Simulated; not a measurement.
# Be4Li4P4, a composed functional: a self-consistent calculation at fixed positions

Program: an electronic-structure code (development build), plane waves with its own PAW datasets. The cell is a known structure type with other elements put in, at an estimated volume, with no exact symmetry. It was generated, and needn't be a real material.

## Input

Lengths are in Å, energies in eV and positions fractional. Keys for the starting density, mixing and convergence are left out.

```yaml
crystal:
  lattice:
    - [3.61916543, -0.02505619, -6.03065057]
    - [-0.02327985, 3.60719821, 0.0010646]
    - [3.6393778, -0.02150452, 6.04277117]
  atoms:
    - { symbol: Be, position: [0.976165, 0.035314, 0.948686] }
    - { symbol: Be, position: [0.542148, 0.013848, 0.528434] }
    - { symbol: Be, position: [0.256299, 0.446313, 0.206349] }
    - { symbol: Be, position: [0.774155, 0.605692, 0.748442] }
    - { symbol: Li, position: [0.425924, 0.059104, 0.076037] }
    - { symbol: Li, position: [0.898369, 0.082478, 0.568105] }
    - { symbol: Li, position: [0.398438, 0.470715, 0.725416] }
    - { symbol: Li, position: [0.834974, 0.569506, 0.145216] }
    - { symbol: P, position: [0.175587, 0.960319, 0.391664] }
    - { symbol: P, position: [0.611395, 0.925414, 0.858063] }
    - { symbol: P, position: [0.121948, 0.529214, 0.9021] }
    - { symbol: P, position: [0.616442, 0.518082, 0.400071] }
kpoints:
  mp_grid: { grid: [3, 5, 3], shift: [0.0, 0.5, 0.0] }
magnetization:
  spin_polarized: false
scf:
  occupations: { method: cold, width: 0.116 }
  lower_state_search: "off"
hamiltonian:
  pseudopotentials: { kind: paw }
  xc: { exchange: r2scan, correlation: pbesol }
basis:
  ecutwfc: 500
```

## Result

- Free energy: -4249.4315 eV per cell, -354.1193 eV per atom (its zero depends on the PAW datasets)
- Energy extrapolated to zero smearing: -4249.4315 eV per cell
- Valence electrons: 40
- k-points at the start of the run: 23
- Spin: not polarised

Electrons near each atom are the smooth valence density's integral over a sphere (radii in Å: Be 1.31, Li 1.40, P 1.39). The spheres may overlap, only waves up to 11 Å⁻¹ are summed, and the values aren't ionic charges.

| Atom | Electrons |
|---|---|
| Be 1 | 2.12 |
| Be 2 | 2.32 |
| Be 3 | 2.28 |
| Be 4 | 2.44 |
| Li 5 | 2.80 |
| Li 6 | 2.89 |
| Li 7 | 3.13 |
| Li 8 | 2.80 |
| P 9 | 4.52 |
| P 10 | 4.92 |
| P 11 | 4.98 |
| P 12 | 4.86 |

Long-wave Fourier components of the smooth valence density, as the integral over the cell of the density times exp(-iG·r), in electrons:

| h k l | d, Å | Re | Im |
|---|---|---|---|
| 0 0 1 | 6.230 | 0.70 | 1.64 |
| 1 0 0 | 6.211 | -2.09 | 0.49 |
| 1 0 -1 | 6.037 | 3.42 | -0.47 |
| 1 0 1 | 3.629 | -0.50 | -1.82 |
| 0 1 0 | 3.607 | -0.36 | 1.34 |
| 1 0 -2 | 3.525 | 0.11 | 0.71 |
| 2 0 -1 | 3.515 | 1.03 | -1.59 |
| 0 1 -1 | 3.136 | -1.30 | 1.03 |
| 1 -1 0 | 3.135 | 1.19 | -0.41 |
| 0 0 2 | 3.115 | 1.28 | 2.31 |
| 0 1 1 | 3.107 | -1.26 | 1.04 |
| 2 0 0 | 3.106 | 0.64 | -0.87 |
| 1 1 0 | 3.104 | -1.44 | -0.20 |
| 1 -1 -1 | 3.097 | 2.27 | 0.60 |

This state isn't known to be the ground state.
